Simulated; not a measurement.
# LuInPd2, r2SCAN: a self-consistent calculation at fixed positions

Program: an electronic-structure code (development build), plane waves with its own PAW datasets. The cell is a known structure type with other elements put in, then strained and with its atoms displaced. It was generated, and needn't be a real material.

## Input

Lengths are in Å, energies in eV and positions fractional. Keys for the starting density, mixing and convergence are left out.

```yaml
crystal:
  lattice:
    - [-0.037919, 3.291044, 3.323896]
    - [3.197166, 0.01037, 3.275607]
    - [3.202426, 3.248015, 0.005109]
  atoms:
    - { symbol: Lu, position: [0.527884, 0.51671, 0.455066] }
    - { symbol: In, position: [0.000872, 0.004888, 0.958012] }
    - { symbol: Pd, position: [0.204231, 0.289984, 0.284224] }
    - { symbol: Pd, position: [0.691137, 0.826074, 0.751875] }
kpoints:
  mp_grid: { grid: [5, 5, 5], shift: [0.5, 0.0, 0.0] }
magnetization:
  spin_polarized: false
scf:
  occupations: { method: gaussian, width: 0.187 }
  lower_state_search: "off"
hamiltonian:
  pseudopotentials: { kind: paw }
  xc: r2scan
basis:
  ecutwfc: 500
```

## Result

- Free energy: -34329.6894 eV per cell, -8582.4224 eV per atom (its zero depends on the PAW datasets)
- Energy extrapolated to zero smearing: -34329.6747 eV per cell
- Valence electrons: 74
- k-points at the start of the run: 63
- Spin: not polarised

Electrons near each atom are the smooth valence density's integral over a sphere (radii in Å: Lu 1.40, In 1.40, Pd 1.40). The spheres may overlap, only waves up to 11 Å⁻¹ are summed, and the values aren't ionic charges.

| Atom | Electrons |
|---|---|
| Lu 1 | 23.12 |
| In 2 | 11.76 |
| Pd 3 | 17.55 |
| Pd 4 | 17.55 |

Long-wave Fourier components of the smooth valence density, as its integral over the cell times exp(-iG·r), in electrons:

| h k l | d, Å | Re | Im |
|---|---|---|---|
| 1 0 0 | 3.813 | -11.1 | 2.98 |
| 1 1 1 | 3.754 | -9.73 | 1.87 |
| 0 0 1 | 3.747 | -12.6 | -2.72 |
| 0 1 0 | 3.740 | -7.30 | 0.64 |
| 1 1 0 | 3.297 | 0.58 | -4.42 |
| 1 0 1 | 3.264 | 1.68 | -1.27 |
| 0 1 1 | 3.218 | 3.57 | 16.4 |
| 2 1 1 | 2.338 | 37.8 | 2.04 |
| 1 0 -1 | 2.318 | 34.7 | -0.14 |
| 1 -1 0 | 2.303 | 33.6 | 10.5 |
| 0 1 -1 | 2.301 | 35.6 | -11.4 |
| 1 2 1 | 2.288 | 35.1 | -9.07 |
| 1 1 2 | 2.280 | 35.5 | 2.07 |
| 2 1 0 | 2.000 | -7.03 | 5.17 |

This state isn't known to be the ground state.
